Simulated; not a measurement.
# O7SrAl2B2, BLYP: a self-consistent calculation at fixed positions

Program: an electronic-structure code (development build), plane waves with its own PAW datasets. The cell matches entry 1521340 of the Crystallography Open Database, at 1.031 times its volume per atom.

## Input

Lengths are in Å, energies in eV and positions fractional. Keys for the starting density, mixing and convergence are left out.

```yaml
crystal:
  lattice:
    - [2.477202, 4.290633, 0.0]
    - [-2.477202, 4.290633, 0.0]
    - [0.0, -2.860419, 8.060793]
  atoms:
    - { symbol: O, position: [0.5, 0.4999, 0.4999] }
    - { symbol: O, position: [0.3205, 0.9572, 0.7927] }
    - { symbol: O, position: [0.515, 0.3205, 0.7927] }
    - { symbol: O, position: [0.9572, 0.515, 0.7927] }
    - { symbol: O, position: [0.485, 0.0428, 0.2073] }
    - { symbol: O, position: [0.0428, 0.6795, 0.2073] }
    - { symbol: O, position: [0.6795, 0.485, 0.2073] }
    - { symbol: Sr, position: [0.0, 0.0, 0.0] }
    - { symbol: Al, position: [0.5704, 0.5703, 0.7111] }
    - { symbol: Al, position: [0.4296, 0.4297, 0.2889] }
    - { symbol: B, position: [0.7353, 0.7352, 0.2058] }
    - { symbol: B, position: [0.2647, 0.2648, 0.7942] }
kpoints:
  mp_grid: { grid: [4, 4, 3], shift: [0.5, 0.5, 0.5] }
magnetization:
  spin_polarized: false
scf:
  occupations: { method: fermi_dirac, width: 0.0716 }
  lower_state_search: "off"
hamiltonian:
  pseudopotentials: { kind: paw }
  xc: blyp
basis:
  ecutwfc: 420
```

## Result

- Free energy: -8954.6830 eV per cell, -746.2236 eV per atom (its zero depends on the PAW datasets)
- Energy extrapolated to zero smearing: -8954.6830 eV per cell
- Valence electrons: 64
- k-points at the start of the run: 24
- Spin: not polarised

Electrons near each atom are the smooth valence density's integral over a sphere (radii in Å: O 0.95, Sr 1.40, Al 1.40, B 1.15). The spheres may overlap, only waves up to 11 Å⁻¹ are summed, and the values aren't ionic charges.

| Atom | Electrons |
|---|---|
| O 1 | 5.86 |
| O 2 | 5.94 |
| O 3 | 5.94 |
| O 4 | 5.94 |
| O 5 | 5.94 |
| O 6 | 5.94 |
| O 7 | 5.94 |
| Sr 8 | 8.01 |
| Al 9 | 4.67 |
| Al 10 | 4.67 |
| B 11 | 4.96 |
| B 12 | 4.96 |

Long-wave Fourier components of the smooth valence density, as its integral over the cell times exp(-iG·r), in electrons:

| h k l | d, Å | Re | Im |
|---|---|---|---|
| 0 0 1 | 8.061 | 12.1 | 0.00 |
| 0 1 0 | 4.225 | -6.22 | 0.00 |
| 1 0 0 | 4.225 | -6.22 | 0.00 |
| 1 1 -1 | 4.225 | -6.22 | 0.00 |
| 0 1 -1 | 4.044 | 2.86 | 0.00 |
| 1 0 -1 | 4.044 | 2.86 | 0.00 |
| 1 1 0 | 4.044 | 2.86 | 0.00 |
| 0 0 2 | 4.030 | -20.1 | 0.01 |
| 0 1 1 | 3.499 | 16.8 | 0.01 |
| 1 0 1 | 3.499 | 16.8 | 0.00 |
| 1 1 -2 | 3.499 | 16.8 | 0.00 |
| 0 1 -2 | 3.210 | 0.81 | 0.00 |
| 1 0 -2 | 3.210 | 0.81 | 0.01 |
| 1 1 1 | 3.210 | 0.81 | -0.01 |

This state isn't known to be the ground state.
